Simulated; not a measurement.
# CrCl4, a composed functional: a self-consistent calculation at fixed positions

Program: an electronic-structure code (development build), plane waves with its own PAW datasets. The cell is a crystal's, with a point defect. It was generated, and needn't be a real material.

## Input

Lengths are in Å, energies in eV and positions fractional. Keys for the starting density, mixing and convergence are left out.

```yaml
crystal:
  lattice:
    - [5.970097, -0.001971, -0.017671]
    - [-0.002185, 6.636511, -0.185944]
    - [-0.010317, -0.097912, 3.483533]
  atoms:
    - { symbol: Cr, position: [0.030049, 0.000848, 0.030073], spin: 3.0 }
    - { symbol: Cl, position: [0.32576, 0.33116, 0.987375] }
    - { symbol: Cl, position: [0.733365, 0.633152, 0.995224] }
    - { symbol: Cl, position: [0.809883, 0.192785, 0.526717] }
    - { symbol: Cl, position: [0.246462, 0.875897, 0.422059] }
kpoints:
  mp_grid: { grid: [2, 2, 3], shift: [0, 0, 0] }
magnetization:
  spin_polarized: true
scf:
  occupations: { method: fermi_dirac }
hamiltonian:
  pseudopotentials: { kind: paw }
  xc: { preset: r2scan0, exx: 0.201 }
basis:
  ecutwfc: 500
```

## Result

The hybrid ran on the mesh above. Its free energy and density were then corrected to a 3×3×5 mesh, by adding the change that an r2SCAN run showed between the two meshes.

- Free energy: -7717.8633 eV per cell, -1543.5727 eV per atom (its zero depends on the PAW datasets)
- Valence electrons: 42
- k-points at the start of the run: 8
- Spin: collinear
- Total spin moment of the cell: about 2.0 μB

Electrons near each atom are the smooth valence density's integral over a sphere (radii in Å: Cr 1.40, Cl 1.28). The spheres may overlap, only waves up to 11 Å⁻¹ are summed, and the values aren't ionic charges. The spin moments are the program's own, from other spheres that don't overlap.

| Atom | Electrons | Spin moment, μB |
|---|---|---|
| Cr 1 | 12.94 | 2.78 |
| Cl 2 | 5.94 | -0.59 |
| Cl 3 | 5.94 | -0.59 |
| Cl 4 | 6.17 | -0.10 |
| Cl 5 | 6.33 | -0.02 |

Long-wave Fourier components of the smooth valence density, as the integral over the cell of the density times exp(-iG·r), in electrons:

| h k l | d, Å | Re | Im |
|---|---|---|---|
| 0 1 0 | 6.629 | 11.8 | -2.32 |
| 1 0 0 | 5.970 | 10.9 | -2.05 |
| 1 -1 0 | 4.438 | 12.7 | -5.05 |
| 1 1 0 | 4.434 | 13.3 | -5.30 |
| 0 0 1 | 3.479 | 10.2 | -2.78 |
| 0 2 0 | 3.314 | 4.46 | 0.54 |
| 0 1 -1 | 3.154 | -0.66 | 3.70 |
| 1 0 -1 | 3.014 | 7.96 | 0.26 |
| 0 1 1 | 3.012 | 3.46 | -2.37 |
| 1 0 1 | 2.998 | 3.12 | -3.15 |
| 2 0 0 | 2.985 | -2.64 | 0.76 |
| 1 -2 0 | 2.899 | -2.15 | -1.22 |
| 1 2 0 | 2.897 | 19.9 | -4.61 |
| 1 1 -1 | 2.795 | 1.04 | 2.97 |

This state isn't known to be the ground state. The atoms' spin moments are those before the correction to the finer mesh.
